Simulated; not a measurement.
# Cu4Ca2S4, PBE: a self-consistent calculation at fixed positions

Program: an electronic-structure code (development build), plane waves with its own PAW datasets. The cell is strained, with displaced atoms. It was generated, and needn't be a real material.

## Input

Lengths are in Å, energies in eV and positions fractional. Keys for the starting density, mixing and convergence are left out.

```yaml
crystal:
  lattice:
    - [6.100112, 3.570943, 0.169764]
    - [-2.01203, 3.53398, 0.155135]
    - [0.01211, 0.303563, 6.499154]
  atoms:
    - { symbol: Cu, position: [0.170916, 0.517158, 0.373824] }
    - { symbol: Cu, position: [0.675636, 0.984557, 0.377601] }
    - { symbol: Cu, position: [0.334953, 0.988486, 0.63185] }
    - { symbol: Cu, position: [0.836086, 0.500246, 0.621398] }
    - { symbol: Ca, position: [0.00931, 0.972046, 0.995478] }
    - { symbol: Ca, position: [0.506455, 0.479554, 0.99697] }
    - { symbol: S, position: [0.162996, 0.496432, 0.733881] }
    - { symbol: S, position: [0.665805, 0.009978, 0.759747] }
    - { symbol: S, position: [0.328616, 0.996667, 0.259622] }
    - { symbol: S, position: [0.825414, 0.483037, 0.257201] }
kpoints:
  mp_grid: { grid: [3, 5, 3], shift: [0.5, 0.5, 0.0] }
magnetization:
  spin_polarized: false
scf:
  occupations: { method: fermi_dirac }
  lower_state_search: "off"
hamiltonian:
  pseudopotentials: { kind: paw }
  xc: pbe
basis:
  ecutwfc: 420
```

## Result

- Free energy: -33751.5718 eV per cell, -3375.1572 eV per atom (its zero depends on the PAW datasets)
- Energy extrapolated to zero smearing: -33751.5717 eV per cell
- Valence electrons: 120
- k-points at the start of the run: 23
- Spin: not polarised

Electrons near each atom are the smooth valence density's integral over a sphere (radii in Å: Cu 1.40, Ca 1.40, S 1.32). The spheres may overlap, only waves up to 11 Å⁻¹ are summed, and the values aren't ionic charges.

| Atom | Electrons |
|---|---|
| Cu 1 | 18.51 |
| Cu 2 | 18.44 |
| Cu 3 | 18.44 |
| Cu 4 | 18.47 |
| Ca 5 | 8.46 |
| Ca 6 | 8.47 |
| S 7 | 5.45 |
| S 8 | 5.42 |
| S 9 | 5.42 |
| S 10 | 5.43 |

Long-wave Fourier components of the smooth valence density, as its integral over the cell times exp(-iG·r), in electrons:

| h k l | d, Å | Re | Im |
|---|---|---|---|
| 1 0 0 | 7.062 | 0.55 | 0.13 |
| 0 0 1 | 6.479 | -33.9 | 0.72 |
| 1 0 1 | 4.893 | -0.41 | -1.07 |
| 1 0 -1 | 4.663 | -1.62 | 0.04 |
| 0 1 0 | 4.057 | -0.04 | 4.19 |
| 0 1 1 | 3.564 | 2.34 | -1.76 |
| 1 1 0 | 3.532 | -22.6 | 1.30 |
| 2 0 0 | 3.531 | -26.9 | 0.15 |
| 1 -1 0 | 3.504 | -25.8 | -1.43 |
| 0 1 -1 | 3.325 | -0.46 | -3.64 |
| 0 0 2 | 3.240 | -0.26 | 1.04 |
| 1 1 1 | 3.227 | 58.8 | 0.06 |
| 2 0 1 | 3.165 | 7.68 | 0.35 |
| 1 -1 -1 | 3.139 | 5.99 | -1.71 |

This state isn't known to be the ground state.
